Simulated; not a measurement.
# LaP, r2SCAN: a self-consistent calculation at fixed positions

Program: an electronic-structure code (development build), plane waves with its own PAW datasets. The cell is a known structure type with other elements put in, then strained and with its atoms displaced. It was generated, and needn't be a real material.

## Input

Lengths are in Å, energies in eV and positions fractional. Keys for the starting density, mixing and convergence are left out.

```yaml
crystal:
  lattice:
    - [0.014817, 3.016734, 3.02065]
    - [2.99141, -0.004305, 3.039771]
    - [2.985553, 3.029999, 0.001552]
  atoms:
    - { symbol: La, position: [0.998778, 0.963014, 0.082647] }
    - { symbol: P, position: [0.497379, 0.472241, 0.509955] }
kpoints:
  mp_grid: { grid: [5, 5, 5], shift: [0.0, 0.5, 0.5] }
magnetization:
  spin_polarized: false
scf:
  occupations: { method: fermi_dirac }
  lower_state_search: "off"
hamiltonian:
  pseudopotentials: { kind: paw }
  xc: r2scan
basis:
  ecutwfc: 500
```

## Result

- Free energy: -7027.3352 eV per cell, -3513.6676 eV per atom (its zero depends on the PAW datasets)
- Energy extrapolated to zero smearing: -7027.3349 eV per cell
- Valence electrons: 16
- k-points at the start of the run: 63
- Spin: not polarised

Electrons near each atom are the smooth valence density's integral over a sphere (radii in Å: La 1.40, P 1.39). The spheres may overlap, only waves up to 11 Å⁻¹ are summed, and the values aren't ionic charges.

| Atom | Electrons |
|---|---|
| La 1 | 8.19 |
| P 2 | 4.61 |

Long-wave Fourier components of the smooth valence density, as its integral over the cell times exp(-iG·r), in electrons:

| h k l | d, Å | Re | Im |
|---|---|---|---|
| 0 1 0 | 3.489 | 2.41 | 0.72 |
| 1 1 1 | 3.482 | 2.33 | -1.73 |
| 0 0 1 | 3.480 | 1.84 | -2.35 |
| 1 0 0 | 3.459 | 2.49 | 0.00 |
| 1 1 0 | 3.029 | 5.84 | 1.33 |
| 1 0 1 | 3.026 | 5.43 | -2.02 |
| 0 1 1 | 2.981 | 5.60 | -0.86 |
| 0 1 -1 | 2.147 | 1.79 | 1.35 |
| 2 1 1 | 2.135 | 2.17 | -0.41 |
| 1 2 1 | 2.132 | 2.20 | 0.06 |
| 1 1 2 | 2.127 | 1.67 | -1.23 |
| 1 -1 0 | 2.120 | 2.10 | -0.46 |
| 1 0 -1 | 2.118 | 1.93 | 0.90 |
| 1 2 0 | 1.830 | 0.83 | 0.43 |

This state isn't known to be the ground state.
